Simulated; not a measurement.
# Nd2Ta2O8, r2SCAN: a self-consistent calculation at fixed positions

Program: an electronic-structure code (development build), plane waves with its own PAW datasets. The cell matches entry 9009753 of the Crystallography Open Database, at 1.010 times its volume per atom.

## Input

Lengths are in Å, energies in eV and positions fractional. Keys for the starting density, mixing and convergence are left out.

```yaml
crystal:
  lattice:
    - [-0.510165, 0.0, 5.102087]
    - [5.529107, 0.0, 0.0]
    - [2.509471, 5.633941, 2.551044]
  atoms:
    - { symbol: Nd, position: [0.8822, 0.1322, 0.2356] }
    - { symbol: Nd, position: [0.1178, 0.8678, 0.7644] }
    - { symbol: Ta, position: [0.3485, 0.5985, 0.303] }
    - { symbol: Ta, position: [0.6515, 0.4015, 0.697] }
    - { symbol: O, position: [0.4977, 0.2964, 0.4376] }
    - { symbol: O, position: [0.0647, 0.766, 0.4376] }
    - { symbol: O, position: [0.5023, 0.7036, 0.5624] }
    - { symbol: O, position: [0.9353, 0.234, 0.5624] }
    - { symbol: O, position: [0.7833, 0.4451, 0.9126] }
    - { symbol: O, position: [0.3041, 0.1423, 0.9126] }
    - { symbol: O, position: [0.2167, 0.5549, 0.0874] }
    - { symbol: O, position: [0.6959, 0.8577, 0.0874] }
kpoints:
  mp_grid: { grid: [4, 4, 3], shift: [0.5, 0.5, 0.0] }
magnetization:
  spin_polarized: false
scf:
  occupations: { method: methfessel_paxton, width: 0.0136 }
hamiltonian:
  pseudopotentials: { kind: paw }
  xc: r2scan
basis:
  ecutwfc: 500
```

## Result

- Free energy: -39142.1318 eV per cell, -3261.8443 eV per atom (its zero depends on the PAW datasets)
- Energy extrapolated to zero smearing: -39142.1318 eV per cell
- Valence electrons: 102
- k-points at the start of the run: 24
- Spin: not polarised

Electrons near each atom are the smooth valence density's integral over a sphere (radii in Å: Nd 1.40, Ta 1.40, O 0.95). The spheres may overlap, only waves up to 11 Å⁻¹ are summed, and the values aren't ionic charges.

| Atom | Electrons |
|---|---|
| Nd 1 | 11.46 |
| Nd 2 | 11.46 |
| Ta 3 | 11.98 |
| Ta 4 | 11.98 |
| O 5 | 5.80 |
| O 6 | 5.80 |
| O 7 | 5.80 |
| O 8 | 5.80 |
| O 9 | 5.80 |
| O 10 | 5.80 |
| O 11 | 5.80 |
| O 12 | 5.80 |

Long-wave Fourier components of the smooth valence density, as its integral over the cell times exp(-iG·r), in electrons:

| h k l | d, Å | Re | Im |
|---|---|---|---|
| 0 0 1 | 5.634 | -6.23 | 0.00 |
| 0 1 0 | 4.944 | -7.50 | 0.00 |
| 0 1 1 | 4.944 | 7.50 | 0.00 |
| 1 0 1 | 4.648 | 1.40 | 0.00 |
| 1 0 0 | 4.648 | 1.40 | 0.00 |
| 1 -1 1 | 3.230 | 28.8 | 0.00 |
| 1 -1 -1 | 3.230 | -28.8 | 0.00 |
| 0 1 -1 | 3.102 | 0.55 | 0.00 |
| 0 1 2 | 3.102 | -0.55 | 0.00 |
| 1 0 2 | 3.025 | 5.62 | 0.00 |
| 1 0 -1 | 3.025 | 5.62 | 0.00 |
| 1 1 2 | 3.014 | -24.9 | 0.00 |
| 1 1 0 | 3.014 | 24.9 | 0.00 |
| 0 0 2 | 2.817 | -1.01 | 0.00 |

This state isn't known to be the ground state.
